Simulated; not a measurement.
# SrAs4Rh6, PBE: a self-consistent calculation at fixed positions

Program: an electronic-structure code (development build), plane waves with its own PAW datasets. The cell matches entry 1522256 of the Crystallography Open Database, at 0.990 times its volume per atom.

## Input

Lengths are in Å, energies in eV and positions fractional. Keys for the starting density, mixing and convergence are left out.

```yaml
crystal:
  lattice:
    - [7.18984051, 0.0, 0.0]
    - [-3.59492026, 6.22658726, 0.0]
    - [0.0, 0.0, 3.81019688]
  atoms:
    - { symbol: Sr, position: [0.0, 0.0, 0.0] }
    - { symbol: As, position: [0.8095, 0.1905, 0.5] }
    - { symbol: As, position: [0.381, 0.1905, 0.5] }
    - { symbol: As, position: [0.8095, 0.619, 0.5] }
    - { symbol: Rh, position: [0.5347, 0.4653, 0.0], spin: 1.0 }
    - { symbol: Rh, position: [0.9306, 0.4653, 0.0], spin: 1.0 }
    - { symbol: Rh, position: [0.5347, 0.0694, 0.0], spin: 1.0 }
    - { symbol: As, position: [0.3333, 0.6667, 0.0] }
    - { symbol: Rh, position: [0.2022, 0.7978, 0.5], spin: 1.0 }
    - { symbol: Rh, position: [0.5956, 0.7978, 0.5], spin: 1.0 }
    - { symbol: Rh, position: [0.2022, 0.4044, 0.5], spin: 1.0 }
kpoints:
  mp_grid: { grid: [3, 3, 5], shift: [0.0, 0.0, 0.0] }
magnetization:
  spin_polarized: true
scf:
  occupations: { method: tetrahedron }
hamiltonian:
  pseudopotentials: { kind: paw }
  xc: pbe
basis:
  ecutwfc: 420
```

## Result

- Free energy: -61392.6850 eV per cell, -5581.1532 eV per atom (its zero depends on the PAW datasets)
- Valence electrons: 172
- k-points at the start of the run: 12
- Spin: collinear, with every site's spin moment under 0.01 μB

Electrons near each atom are the smooth valence density's integral over a sphere (radii in Å: Sr 1.40, As 1.40, Rh 1.40). The spheres may overlap, only waves up to 11 Å⁻¹ are summed, and the values aren't ionic charges.

| Atom | Electrons |
|---|---|
| Sr 1 | 8.24 |
| As 2 | 14.45 |
| As 3 | 14.45 |
| As 4 | 14.45 |
| Rh 5 | 16.44 |
| Rh 6 | 16.44 |
| Rh 7 | 16.44 |
| As 8 | 14.71 |
| Rh 9 | 16.53 |
| Rh 10 | 16.52 |
| Rh 11 | 16.52 |

Long-wave Fourier components of the smooth valence density, as its integral over the cell times exp(-iG·r), in electrons:

| h k l | d, Å | Re | Im |
|---|---|---|---|
| 0 1 0 | 6.227 | -18.0 | 3.17 |
| 1 0 0 | 6.227 | -18.0 | -3.17 |
| 1 -1 0 | 6.227 | -18.0 | 3.17 |
| 0 0 1 | 3.810 | -17.0 | 0.00 |
| 1 1 0 | 3.595 | -6.33 | 0.00 |
| 2 -1 0 | 3.595 | -6.33 | 0.01 |
| 1 -2 0 | 3.595 | -6.33 | 0.01 |
| 0 1 1 | 3.250 | -9.50 | -3.57 |
| 0 1 -1 | 3.250 | -9.50 | -3.57 |
| 1 0 1 | 3.250 | -9.50 | 3.57 |
| 1 0 -1 | 3.250 | -9.50 | 3.57 |
| 1 -1 1 | 3.250 | -9.50 | -3.58 |
| 1 -1 -1 | 3.250 | -9.50 | -3.58 |
| 0 2 0 | 3.113 | -1.72 | -9.30 |

This state isn't known to be the ground state.
